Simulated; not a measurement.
# Pt2Ge4O4H4Ca2, PBE: a self-consistent calculation at fixed positions

Program: an electronic-structure code (development build), plane waves with its own PAW datasets. The cell is a stack of two films. It was generated, and needn't be a real material.

## Input

Lengths are in Å, energies in eV and positions fractional. Keys for the starting density, mixing and convergence are left out.

```yaml
crystal:
  lattice:
    - [3.308406, -0.045648, -0.021237]
    - [0.075038, -5.469246, -0.021412]
    - [-0.084204, 0.051647, 12.836855]
  atoms:
    - { symbol: Pt, position: [0.096823, 0.45072, 0.116159] }
    - { symbol: Pt, position: [0.575562, 0.929089, 0.351156] }
    - { symbol: Ge, position: [0.065926, 0.595039, 0.40691] }
    - { symbol: Ge, position: [0.077782, 0.275392, 0.285666] }
    - { symbol: Ge, position: [0.579239, 0.776949, 0.173722] }
    - { symbol: Ge, position: [0.612187, 0.102416, 0.061933] }
    - { symbol: O, position: [0.140341, 0.29782, 0.620362] }
    - { symbol: O, position: [0.62618, 0.284115, 0.864627] }
    - { symbol: O, position: [0.622305, 0.758636, 0.53904] }
    - { symbol: O, position: [0.156847, 0.759522, 0.787162] }
    - { symbol: H, position: [0.107042, 0.087435, 0.619898] }
    - { symbol: H, position: [0.61697, 0.091662, 0.868223] }
    - { symbol: H, position: [0.609591, 0.939467, 0.540647] }
    - { symbol: H, position: [0.116216, 0.942483, 0.786079] }
    - { symbol: Ca, position: [0.627221, 0.529979, 0.700365] }
    - { symbol: Ca, position: [0.142488, 0.523039, 0.948591] }
kpoints:
  mp_grid: { grid: [5, 4, 2], shift: [0.0, 0.5, 0.0] }
magnetization:
  spin_polarized: false
scf:
  occupations: { method: fermi_dirac }
  lower_state_search: "off"
hamiltonian:
  pseudopotentials: { kind: paw }
  xc: pbe
basis:
  ecutwfc: 420
```

## Result

- Free energy: -48195.4929 eV per cell, -3012.2183 eV per atom (its zero depends on the PAW datasets)
- Energy extrapolated to zero smearing: -48195.4165 eV per cell
- Valence electrons: 140
- k-points at the start of the run: 20
- Spin: not polarised

Electrons near each atom are the smooth valence density's integral over a sphere (radii in Å: Pt 1.40, Ge 1.40, O 0.95, H 0.66, Ca 1.40). The spheres may overlap, only waves up to 11 Å⁻¹ are summed, and the values aren't ionic charges.

| Atom | Electrons |
|---|---|
| Pt 1 | 17.44 |
| Pt 2 | 17.04 |
| Ge 3 | 12.81 |
| Ge 4 | 13.03 |
| Ge 5 | 13.18 |
| Ge 6 | 12.98 |
| O 7 | 5.64 |
| O 8 | 5.75 |
| O 9 | 5.72 |
| O 10 | 5.80 |
| H 11 | 0.69 |
| H 12 | 0.85 |
| H 13 | 1.00 |
| H 14 | 0.96 |
| Ca 15 | 8.58 |
| Ca 16 | 9.05 |

Long-wave Fourier components of the smooth valence density, as its integral over the cell times exp(-iG·r), in electrons:

| h k l | d, Å | Re | Im |
|---|---|---|---|
| 0 0 1 | 12.836 | 7.71 | -33.4 |
| 0 0 2 | 6.418 | -8.35 | -2.94 |
| 0 1 0 | 5.468 | -16.2 | 4.03 |
| 0 1 -1 | 5.044 | -7.02 | -5.61 |
| 0 1 1 | 5.016 | -3.73 | -23.7 |
| 0 0 3 | 4.279 | 7.98 | -18.0 |
| 0 1 -2 | 4.178 | 4.36 | -8.98 |
| 0 1 2 | 4.146 | -7.82 | 6.83 |
| 0 1 -3 | 3.382 | -6.23 | -18.3 |
| 0 1 3 | 3.357 | 18.5 | -12.2 |
| 1 0 0 | 3.307 | -0.73 | -0.23 |
| 1 0 -1 | 3.213 | -3.72 | 1.85 |
| 0 0 4 | 3.209 | -25.5 | -9.81 |
| 1 0 1 | 3.193 | -2.84 | -2.50 |

This state isn't known to be the ground state.
